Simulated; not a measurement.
# NH2, r2SCAN: a self-consistent calculation at fixed positions

Program: an electronic-structure code (development build), plane waves with its own PAW datasets. The system is an isolated atom, molecule or cluster in a periodic box.

## Input

Lengths are in Å, energies in eV and positions fractional. Keys for the starting density, mixing and convergence are left out.

```yaml
crystal:
  lattice:
    - [11.231834, 0.0, 0.0]
    - [0.0, 10.271749, 0.0]
    - [0.0, 0.0, 10.434734]
  atoms:
    - { symbol: "N", position: [0.490291532, 0.534980771, 0.523917796], spin: 1.0 }
    - { symbol: H, position: [0.570085578, 0.513950829, 0.476082204] }
    - { symbol: H, position: [0.429914422, 0.465019229, 0.488157194] }
kpoints:
  mp_grid: { grid: [1, 1, 1], shift: [0.0, 0.0, 0.0] }
magnetization:
  spin_polarized: true
scf:
  occupations: { method: fermi_dirac, width: 0.0721 }
hamiltonian:
  pseudopotentials: { kind: paw }
  xc: r2scan
basis:
  ecutwfc: 500
```

## Result

- Free energy: -415.2026 eV per cell, -138.4009 eV per atom (its zero depends on the PAW datasets)
- Energy extrapolated to zero smearing: -415.2026 eV per cell
- Valence electrons: 7
- k-points at the start of the run: 1
- Spin: collinear
- Total spin moment of the cell: about 1.0 μB

Electrons near each atom are the smooth valence density's integral over a sphere (radii in Å: N 1.02, H 0.66). The spheres may overlap, only waves up to 11 Å⁻¹ are summed, and the values aren't ionic charges. The spin moments are the program's own, from other spheres that don't overlap.

| Atom | Electrons | Spin moment, μB |
|---|---|---|
| N 1 | 4.91 | 0.27 |
| H 2 | 0.92 | -0.01 |
| H 3 | 0.90 | -0.01 |

Long-wave Fourier components of the smooth valence density, as its integral over the cell times exp(-iG·r), in electrons:

| h k l | d, Å | Re | Im |
|---|---|---|---|
| 1 0 0 | 11.232 | -6.62 | -0.33 |
| 0 0 1 | 10.435 | -6.65 | 0.64 |
| 0 1 0 | 10.272 | -6.56 | 1.07 |
| 1 0 1 | 7.645 | 6.37 | -0.32 |
| 1 0 -1 | 7.645 | 6.21 | 0.94 |
| 1 1 0 | 7.580 | 6.19 | -0.73 |
| 1 -1 0 | 7.580 | 6.22 | 1.33 |
| 0 1 1 | 7.320 | 6.03 | -1.59 |
| 0 1 -1 | 7.320 | 6.44 | -0.42 |
| 1 1 1 | 6.133 | -5.76 | 1.29 |
| 1 1 -1 | 6.133 | -6.01 | 0.09 |
| 1 -1 1 | 6.133 | -6.19 | -0.70 |
| 1 -1 -1 | 6.133 | -5.65 | -1.81 |
| 2 0 0 | 5.616 | 5.62 | 0.59 |

This state isn't known to be the ground state.
